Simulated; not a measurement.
# Sr2CaMoO6, PBE: a self-consistent calculation at fixed positions

Program: an electronic-structure code (development build), plane waves with its own PAW datasets. The cell is a known structure type with other elements put in, at an estimated volume. It was generated, and needn't be a real material.

## Input

Lengths are in Å, energies in eV and positions fractional. Keys for the starting density, mixing and convergence are left out.

```yaml
crystal:
  lattice:
    - [0.0, 4.132358, 4.132358]
    - [4.132358, 0.0, 4.132358]
    - [4.132358, 4.132358, 0.0]
  atoms:
    - { symbol: Sr, position: [0.25, 0.25, 0.25] }
    - { symbol: Sr, position: [0.75, 0.75, 0.75] }
    - { symbol: Ca, position: [0.0, 0.0, 0.0] }
    - { symbol: Mo, position: [0.5, 0.5, 0.5] }
    - { symbol: O, position: [0.72814, 0.27186, 0.27186] }
    - { symbol: O, position: [0.27186, 0.72814, 0.27186] }
    - { symbol: O, position: [0.27186, 0.72814, 0.72814] }
    - { symbol: O, position: [0.72814, 0.27186, 0.72814] }
    - { symbol: O, position: [0.27186, 0.27186, 0.72814] }
    - { symbol: O, position: [0.72814, 0.72814, 0.27186] }
kpoints:
  mp_grid: { grid: [4, 4, 4], shift: [0.0, 0.0, 0.0] }
magnetization:
  spin_polarized: true
  magnetic_field: -2.59
scf:
  occupations: { method: fermi_dirac }
hamiltonian:
  pseudopotentials: { kind: paw }
  xc: pbe
basis:
  ecutwfc: 420
```

## Result

- Free energy: -17277.1984 eV per cell, -1727.7198 eV per atom (its zero depends on the PAW datasets)
- Energy extrapolated to zero smearing: -17277.1984 eV per cell
- Valence electrons: 80
- k-points at the start of the run: 8
- Spin: collinear, with every site's spin moment under 0.01 μB

Electrons near each atom are the smooth valence density's integral over a sphere (radii in Å: Sr 1.40, Ca 1.40, Mo 1.40, O 0.95). The spheres may overlap, only waves up to 11 Å⁻¹ are summed, and the values aren't ionic charges.

| Atom | Electrons |
|---|---|
| Sr 1 | 7.94 |
| Sr 2 | 7.94 |
| Ca 3 | 8.91 |
| Mo 4 | 14.14 |
| O 5 | 5.74 |
| O 6 | 5.74 |
| O 7 | 5.74 |
| O 8 | 5.74 |
| O 9 | 5.74 |
| O 10 | 5.74 |

Long-wave Fourier components of the smooth valence density, as its integral over the cell times exp(-iG·r), in electrons:

| h k l | d, Å | Re | Im |
|---|---|---|---|
| 0 0 1 | 4.772 | -7.33 | 0.00 |
| 0 1 0 | 4.772 | -7.33 | 0.00 |
| 1 0 0 | 4.772 | -7.33 | 0.00 |
| 1 1 1 | 4.772 | -7.33 | 0.00 |
| 0 1 1 | 4.132 | 15.2 | 0.00 |
| 1 0 1 | 4.132 | 15.2 | 0.00 |
| 1 1 0 | 4.132 | 15.2 | 0.00 |
| 0 1 -1 | 2.922 | 13.5 | 0.00 |
| 1 0 -1 | 2.922 | 13.5 | 0.00 |
| 1 1 2 | 2.922 | 13.5 | 0.00 |
| 1 2 1 | 2.922 | 13.5 | 0.00 |
| 1 -1 0 | 2.922 | 13.5 | 0.00 |
| 2 1 1 | 2.922 | 13.5 | 0.00 |
| 0 1 2 | 2.492 | -0.24 | 0.00 |

This state isn't known to be the ground state.
